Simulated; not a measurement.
# P2Mn2S6, r2SCAN: a self-consistent calculation at fixed positions

Program: an electronic-structure code (development build), plane waves with its own PAW datasets. The cell is a known structure type with other elements put in, at an estimated volume. It was generated, and needn't be a real material.

## Input

Lengths are in Å, energies in eV and positions fractional. Keys for the starting density, mixing and convergence are left out.

```yaml
crystal:
  lattice:
    - [5.944448, 0.0, 0.0]
    - [2.972224, -5.14905, 0.0]
    - [2.006056, 0.0, -6.48054]
  atoms:
    - { symbol: P, position: [0.0571, 0.0, 0.8292] }
    - { symbol: P, position: [0.9429, 0.0, 0.1708] }
    - { symbol: Mn, position: [0.3328, 0.3344, 0.0] }
    - { symbol: Mn, position: [0.6672, 0.6656, 0.0] }
    - { symbol: S, position: [0.7508, 0.0, 0.7526] }
    - { symbol: S, position: [0.2492, 0.0, 0.2474] }
    - { symbol: S, position: [0.414, 0.6682, 0.7521] }
    - { symbol: S, position: [0.9178, 0.6682, 0.2479] }
    - { symbol: S, position: [0.586, 0.3318, 0.2479] }
    - { symbol: S, position: [0.0822, 0.3318, 0.7521] }
kpoints:
  mp_grid: { grid: [4, 4, 3], shift: [0.0, 0.5, 0.5] }
magnetization:
  spin_polarized: false
scf:
  occupations: { method: fermi_dirac }
  lower_state_search: "off"
hamiltonian:
  pseudopotentials: { kind: paw }
  xc: r2scan
basis:
  ecutwfc: 500
```

## Result

- Free energy: -14762.6168 eV per cell, -1476.2617 eV per atom (its zero depends on the PAW datasets)
- Energy extrapolated to zero smearing: -14762.4377 eV per cell
- Valence electrons: 76
- k-points at the start of the run: 16
- Spin: not polarised

Electrons near each atom are the smooth valence density's integral over a sphere (radii in Å: P 1.39, Mn 1.40, S 1.32). The spheres may overlap, only waves up to 11 Å⁻¹ are summed, and the values aren't ionic charges.

| Atom | Electrons |
|---|---|
| P 1 | 5.51 |
| P 2 | 5.51 |
| Mn 3 | 14.19 |
| Mn 4 | 14.19 |
| S 5 | 5.45 |
| S 6 | 5.45 |
| S 7 | 5.45 |
| S 8 | 5.45 |
| S 9 | 5.45 |
| S 10 | 5.45 |

Long-wave Fourier components of the smooth valence density, as its integral over the cell times exp(-iG·r), in electrons:

| h k l | d, Å | Re | Im |
|---|---|---|---|
| 0 0 1 | 6.481 | 31.4 | 0.00 |
| 0 1 0 | 5.149 | -6.28 | 0.00 |
| 1 0 0 | 4.973 | -6.50 | 0.00 |
| 1 1 0 | 4.973 | -6.50 | 0.00 |
| 1 0 1 | 4.556 | -7.76 | 0.00 |
| 1 1 1 | 4.556 | -7.76 | 0.00 |
| 0 1 1 | 4.031 | -9.48 | 0.00 |
| 0 1 -1 | 4.031 | -9.48 | 0.00 |
| 1 0 -1 | 3.528 | -10.6 | 0.00 |
| 1 1 -1 | 3.528 | -10.6 | 0.00 |
| 0 0 2 | 3.240 | 2.40 | 0.00 |
| 1 0 2 | 3.108 | -11.3 | 0.00 |
| 1 1 2 | 3.108 | -11.3 | 0.00 |
| 2 1 1 | 2.940 | 23.5 | 0.00 |

This state isn't known to be the ground state.
